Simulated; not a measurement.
# Sr2Br2H2, r2SCAN: a self-consistent calculation at fixed positions

Program: an electronic-structure code (development build), plane waves with its own PAW datasets. The cell is a known structure type with other elements put in, then strained and with its atoms displaced. It was generated, and needn't be a real material.

## Input

Lengths are in Å, energies in eV and positions fractional. Keys for the starting density, mixing and convergence are left out.

```yaml
crystal:
  lattice:
    - [4.120027, 0.000437, -0.013826]
    - [0.000437, 4.129069, 0.008005]
    - [-0.023444, 0.013575, 7.03215]
  atoms:
    - { symbol: Sr, position: [0.239391, 0.239424, 0.214966] }
    - { symbol: Sr, position: [0.767349, 0.764036, 0.796575] }
    - { symbol: Br, position: [0.216347, 0.28386, 0.654202] }
    - { symbol: Br, position: [0.747339, 0.75621, 0.373004] }
    - { symbol: H, position: [0.772798, 0.226005, 0.013069] }
    - { symbol: H, position: [0.206173, 0.672049, 0.019085] }
kpoints:
  mp_grid: { grid: [5, 4, 3], shift: [0.0, 0.0, 0.5] }
magnetization:
  spin_polarized: false
scf:
  occupations: { method: fermi_dirac }
  lower_state_search: "off"
hamiltonian:
  pseudopotentials: { kind: paw }
  xc: r2scan
basis:
  ecutwfc: 500
```

## Result

- Free energy: -12736.8666 eV per cell, -2122.8111 eV per atom (its zero depends on the PAW datasets)
- Energy extrapolated to zero smearing: -12736.8666 eV per cell
- Valence electrons: 36
- k-points at the start of the run: 31
- Spin: not polarised

Electrons near each atom are the smooth valence density's integral over a sphere (radii in Å: Sr 1.40, Br 1.40, H 0.66). The spheres may overlap, only waves up to 11 Å⁻¹ are summed, and the values aren't ionic charges.

| Atom | Electrons |
|---|---|
| Sr 1 | 8.05 |
| Sr 2 | 8.05 |
| Br 3 | 6.23 |
| Br 4 | 6.22 |
| H 5 | 0.66 |
| H 6 | 0.67 |

Long-wave Fourier components of the smooth valence density, as the integral over the cell of the density times exp(-iG·r), in electrons:

| h k l | d, Å | Re | Im |
|---|---|---|---|
| 0 0 1 | 7.032 | -1.30 | 0.27 |
| 0 1 0 | 4.129 | -0.11 | -0.01 |
| 1 0 0 | 4.120 | 2.38 | 0.11 |
| 0 1 1 | 3.567 | -4.61 | -0.91 |
| 1 0 -1 | 3.565 | 5.16 | -1.04 |
| 0 1 -1 | 3.555 | 5.14 | 0.38 |
| 1 0 1 | 3.544 | -4.68 | 0.75 |
| 0 0 2 | 3.516 | -9.11 | 0.56 |
| 1 1 0 | 2.917 | -13.0 | 0.92 |
| 1 -1 0 | 2.916 | 12.7 | 1.61 |
| 1 -1 -1 | 2.701 | -1.69 | -0.44 |
| 1 1 -1 | 2.696 | 3.46 | 0.90 |
| 1 1 1 | 2.692 | 1.09 | 0.34 |
| 1 -1 1 | 2.687 | -2.85 | -0.11 |

This state isn't known to be the ground state.
